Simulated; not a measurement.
# O4Na2Cr2, r2SCAN: a self-consistent calculation at fixed positions

Program: an electronic-structure code (development build), plane waves with its own PAW datasets. The cell is a known structure type with other elements put in, at an estimated volume. It was generated, and needn't be a real material.

## Input

Lengths are in Å, energies in eV and positions fractional. Keys for the starting density, mixing and convergence are left out.

```yaml
crystal:
  lattice:
    - [4.75779325, 0.0, 0.0]
    - [0.0, 2.84470165, 0.0]
    - [0.0, 0.0, 6.29385252]
  atoms:
    - { symbol: O, position: [0.25, 0.75, 0.875] }
    - { symbol: O, position: [0.75, 0.25, 0.125] }
    - { symbol: Na, position: [0.25, 0.25, 0.125] }
    - { symbol: Na, position: [0.75, 0.75, 0.875] }
    - { symbol: Cr, position: [0.25, 0.25, 0.625] }
    - { symbol: Cr, position: [0.75, 0.75, 0.375] }
    - { symbol: O, position: [0.25, 0.75, 0.375] }
    - { symbol: O, position: [0.75, 0.25, 0.625] }
kpoints:
  mp_grid: { grid: [4, 6, 3], shift: [0.5, 0.5, 0.0] }
magnetization:
  spin_polarized: true
scf:
  occupations: { method: cold, width: 0.2761 }
hamiltonian:
  pseudopotentials: { kind: paw }
  xc: r2scan
basis:
  ecutwfc: 500
```

## Result

- Free energy: -12020.7051 eV per cell, -1502.5881 eV per atom (its zero depends on the PAW datasets)
- Energy extrapolated to zero smearing: -12020.7051 eV per cell
- Valence electrons: 70
- k-points at the start of the run: 36 (the crystal's symmetry wasn't imposed)
- Spin: collinear
- Total spin moment of the cell: about 0.0 μB

Electrons near each atom are the smooth valence density's integral over a sphere (radii in Å: O 0.95, Na 1.40, Cr 1.40). The spheres may overlap, only waves up to 11 Å⁻¹ are summed, and the values aren't ionic charges. The spin moments are the program's own, from other spheres that don't overlap.

| Atom | Electrons | Spin moment, μB |
|---|---|---|
| O 1 | 5.65 | 0.00 |
| O 2 | 5.65 | 0.00 |
| Na 3 | 8.94 | 0.00 |
| Na 4 | 8.94 | 0.00 |
| Cr 5 | 13.15 | 2.57 |
| Cr 6 | 13.15 | -2.57 |
| O 7 | 5.67 | 0.05 |
| O 8 | 5.67 | -0.05 |

Long-wave Fourier components of the smooth valence density, as the integral over the cell of the density times exp(-iG·r), in electrons:

| h k l | d, Å | Re | Im |
|---|---|---|---|
| 0 0 1 | 6.294 | -5.76 | 0.00 |
| 1 0 1 | 3.795 | 4.60 | 0.00 |
| 1 0 -1 | 3.795 | -4.60 | 0.00 |
| 0 0 2 | 3.147 | -0.03 | 0.00 |
| 1 0 2 | 2.625 | -13.1 | 0.00 |
| 1 0 -2 | 2.625 | 13.1 | 0.00 |
| 0 1 1 | 2.592 | 2.79 | 0.00 |
| 0 1 -1 | 2.592 | -2.79 | 0.00 |
| 1 1 0 | 2.442 | -12.8 | 0.00 |
| 1 -1 0 | 2.442 | 12.8 | 0.00 |
| 2 0 0 | 2.379 | -42.7 | 0.00 |
| 1 1 1 | 2.276 | 2.39 | 0.00 |
| 1 1 -1 | 2.276 | 2.39 | 0.00 |
| 1 -1 1 | 2.276 | -2.39 | 0.00 |

This state isn't known to be the ground state.
